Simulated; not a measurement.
# Gd2Ru4Si2C2, r2SCAN: a self-consistent calculation at fixed positions

Program: an electronic-structure code (development build), plane waves with its own PAW datasets. The cell is disordered. It was generated, and needn't be a real material.

## Input

Lengths are in Å, energies in eV and positions fractional. Keys for the starting density, mixing and convergence are left out.

```yaml
crystal:
  lattice:
    - [6.390947, 0.124218, 0.637223]
    - [0.160156, 4.899922, -0.60032]
    - [-0.294325, -0.061779, 5.068006]
  atoms:
    - { symbol: Gd, position: [0.166414, 0.019737, 0.315208] }
    - { symbol: Gd, position: [0.846449, 0.40489, 0.784846] }
    - { symbol: Ru, position: [0.961996, 0.534483, 0.294968] }
    - { symbol: Ru, position: [0.531005, 0.680918, 0.126993] }
    - { symbol: Ru, position: [0.635783, 0.007548, 0.500294] }
    - { symbol: Ru, position: [0.269605, 0.384054, 0.892305] }
    - { symbol: Si, position: [0.372951, 0.733233, 0.641545] }
    - { symbol: Si, position: [0.558221, 0.102068, 0.969534] }
    - { symbol: C, position: [0.926484, 0.846951, 0.642225] }
    - { symbol: C, position: [0.444591, 0.329812, 0.29846] }
kpoints:
  mp_grid: { grid: [3, 4, 4], shift: [0.5, 0.5, 0.0] }
magnetization:
  spin_polarized: false
scf:
  occupations: { method: fermi_dirac }
  lower_state_search: standard
hamiltonian:
  pseudopotentials: { kind: paw }
  xc: r2scan
basis:
  ecutwfc: 500
```

## Result

- Free energy: -44014.4391 eV per cell, -4401.4439 eV per atom (its zero depends on the PAW datasets)
- Energy extrapolated to zero smearing: -44014.2286 eV per cell
- Valence electrons: 116
- k-points at the start of the run: 24
- Spin: not polarised

Electrons near each atom are the smooth valence density's integral over a sphere (radii in Å: Gd 1.40, Ru 1.40, Si 1.40, C 1.06). The spheres may overlap, only waves up to 11 Å⁻¹ are summed, and the values aren't ionic charges.

| Atom | Electrons |
|---|---|
| Gd 1 | 16.11 |
| Gd 2 | 16.21 |
| Ru 3 | 15.21 |
| Ru 4 | 15.55 |
| Ru 5 | 15.44 |
| Ru 6 | 15.34 |
| Si 7 | 3.54 |
| Si 8 | 4.10 |
| C 9 | 3.54 |
| C 10 | 3.67 |

Long-wave Fourier components of the smooth valence density, as the integral over the cell of the density times exp(-iG·r), in electrons:

| h k l | d, Å | Re | Im |
|---|---|---|---|
| 1 0 0 | 6.412 | 0.46 | 1.31 |
| 0 0 1 | 5.025 | -2.12 | -11.1 |
| 0 1 0 | 4.889 | -10.6 | -3.56 |
| 1 0 1 | 4.048 | -17.6 | -8.71 |
| 1 1 0 | 3.976 | -17.0 | -11.2 |
| 1 0 -1 | 3.868 | 2.48 | -10.3 |
| 1 -1 0 | 3.805 | -5.31 | 3.32 |
| 0 1 -1 | 3.772 | -39.5 | 7.21 |
| 0 1 1 | 3.286 | -9.12 | -10.9 |
| 1 -1 1 | 3.251 | 4.17 | -0.01 |
| 1 1 -1 | 3.251 | 13.5 | -8.43 |
| 2 0 0 | 3.206 | 2.22 | -2.03 |
| 1 1 1 | 3.000 | -7.02 | -6.14 |
| 1 -1 -1 | 2.854 | 18.6 | 14.3 |

This state isn't known to be the ground state. Spin polarisation was switched off, and a magnetic state may lie much lower.
